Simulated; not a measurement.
# O, r2SCAN: a self-consistent calculation at fixed positions

Program: an electronic-structure code (development build), plane waves with its own PAW datasets. The system is an isolated atom, molecule or cluster in a periodic box.

## Input

Lengths are in Å, energies in eV and positions fractional. Keys for the starting density, mixing and convergence are left out.

```yaml
crystal:
  lattice:
    - [7.602894, 0.0, 0.0]
    - [0.0, 7.602894, 0.0]
    - [0.0, 0.0, 7.602894]
  atoms:
    - { symbol: O, position: [0.5, 0.5, 0.5], spin: 2.0 }
kpoints:
  mp_grid: { grid: [1, 1, 1], shift: [0.0, 0.0, 0.0] }
magnetization:
  spin_polarized: true
scf:
  occupations: { method: fermi_dirac, width: 0.0703 }
hamiltonian:
  pseudopotentials: { kind: paw }
  xc: r2scan
basis:
  ecutwfc: 500
```

## Result

- Free energy: -563.1418 eV per cell, -563.1418 eV per atom (its zero depends on the PAW datasets)
- Energy extrapolated to zero smearing: -563.1418 eV per cell
- Valence electrons: 6
- k-points at the start of the run: 1 (the crystal's symmetry wasn't imposed)
- Spin: collinear
- Total spin moment of the cell: about 2.0 μB

Electrons near each atom are the smooth valence density's integral over a sphere (radii in Å: O 0.95). The spheres may overlap, only waves up to 11 Å⁻¹ are summed, and the values aren't ionic charges. The spin moments are the program's own, from other spheres that don't overlap.

| Atom | Electrons | Spin moment, μB |
|---|---|---|
| O 1 | 5.04 | 2.00 |

Long-wave Fourier components of the smooth valence density, as its integral over the cell times exp(-iG·r), in electrons:

| h k l | d, Å | Re | Im |
|---|---|---|---|
| 0 0 1 | 7.603 | -5.68 | 0.00 |
| 0 1 0 | 7.603 | -5.64 | 0.00 |
| 1 0 0 | 7.603 | -5.64 | 0.00 |
| 0 1 1 | 5.376 | 5.35 | 0.00 |
| 0 1 -1 | 5.376 | 5.35 | 0.00 |
| 1 0 1 | 5.376 | 5.35 | 0.00 |
| 1 0 -1 | 5.376 | 5.35 | 0.00 |
| 1 1 0 | 5.376 | 5.23 | 0.00 |
| 1 -1 0 | 5.376 | 5.39 | 0.00 |
| 1 1 1 | 4.389 | -4.97 | 0.00 |
| 1 1 -1 | 4.389 | -4.97 | 0.00 |
| 1 -1 1 | 4.389 | -5.11 | 0.00 |
| 1 -1 -1 | 4.389 | -5.11 | 0.00 |
| 0 0 2 | 3.801 | 4.86 | 0.00 |

This state isn't known to be the ground state.
